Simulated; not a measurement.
# PdTm, a composed functional +U: a self-consistent calculation at fixed positions

Program: an electronic-structure code (development build), plane waves with its own PAW datasets. The cell matches entry 1523877 of the Crystallography Open Database, at 1.011 times its volume per atom.

## Input

Lengths are in Å, energies in eV and positions fractional. Keys for the starting density, mixing and convergence are left out.

```yaml
crystal:
  lattice:
    - [3.44932322, 0.0, 0.0]
    - [0.0, 3.44932322, 0.0]
    - [0.0, 0.0, 3.44932322]
  atoms:
    - { symbol: Pd, position: [0.0, 0.0, 0.0], spin: 1.0 }
    - { symbol: Tm, position: [0.5, 0.5, 0.5], spin: 2.0 }
kpoints:
  mp_grid: { grid: [5, 5, 5], shift: [0.0, 0.0, 0.0] }
magnetization:
  spin_polarized: true
scf:
  occupations: { method: fermi_dirac }
hamiltonian:
  pseudopotentials: { kind: paw }
  xc: { exchange: r2scan, correlation: pbe }
  hubbard:
    projectors: all-electron-ortho-atomic
    sites:
      - { species: Pd, l: d, u_eff: 2.83 }
      - { species: Tm, l: f, u_eff: 6.67 }
basis:
  ecutwfc: 500
```

## Result

- Free energy: -19906.3111 eV per cell, -9953.1556 eV per atom (its zero depends on the PAW datasets)
- Energy extrapolated to zero smearing: -19906.2850 eV per cell
- Valence electrons: 41
- k-points at the start of the run: 63 (the crystal's symmetry wasn't imposed)
- Spin: collinear
- Total spin moment of the cell: about 2.1 μB

Electrons near each atom are the smooth valence density's integral over a sphere (radii in Å: Pd 1.40, Tm 1.40). The spheres may overlap, only waves up to 11 Å⁻¹ are summed, and the values aren't ionic charges. The spin moments are the program's own, from other spheres that don't overlap.

| Atom | Electrons | Spin moment, μB |
|---|---|---|
| Pd 1 | 17.42 | 0.02 |
| Tm 2 | 20.69 | 2.05 |

Long-wave Fourier components of the smooth valence density, as its integral over the cell times exp(-iG·r), in electrons:

| h k l | d, Å | Re | Im |
|---|---|---|---|
| 0 0 1 | 3.449 | -3.75 | 0.00 |
| 0 1 0 | 3.449 | -3.75 | 0.00 |
| 1 0 0 | 3.449 | -3.75 | 0.00 |
| 0 1 1 | 2.439 | 23.1 | 0.00 |
| 0 1 -1 | 2.439 | 23.1 | 0.00 |
| 1 0 1 | 2.439 | 23.1 | 0.00 |
| 1 0 -1 | 2.439 | 23.1 | 0.00 |
| 1 1 0 | 2.439 | 23.1 | 0.00 |
| 1 -1 0 | 2.439 | 23.1 | 0.00 |
| 1 1 1 | 1.992 | -4.14 | 0.00 |
| 1 1 -1 | 1.992 | -4.15 | 0.00 |
| 1 -1 1 | 1.992 | -4.14 | 0.00 |
| 1 -1 -1 | 1.992 | -4.15 | 0.00 |
| 0 0 2 | 1.725 | 15.4 | 0.00 |

This state isn't known to be the ground state. An open f shell has many self-consistent states, and a run often ends in a higher one.
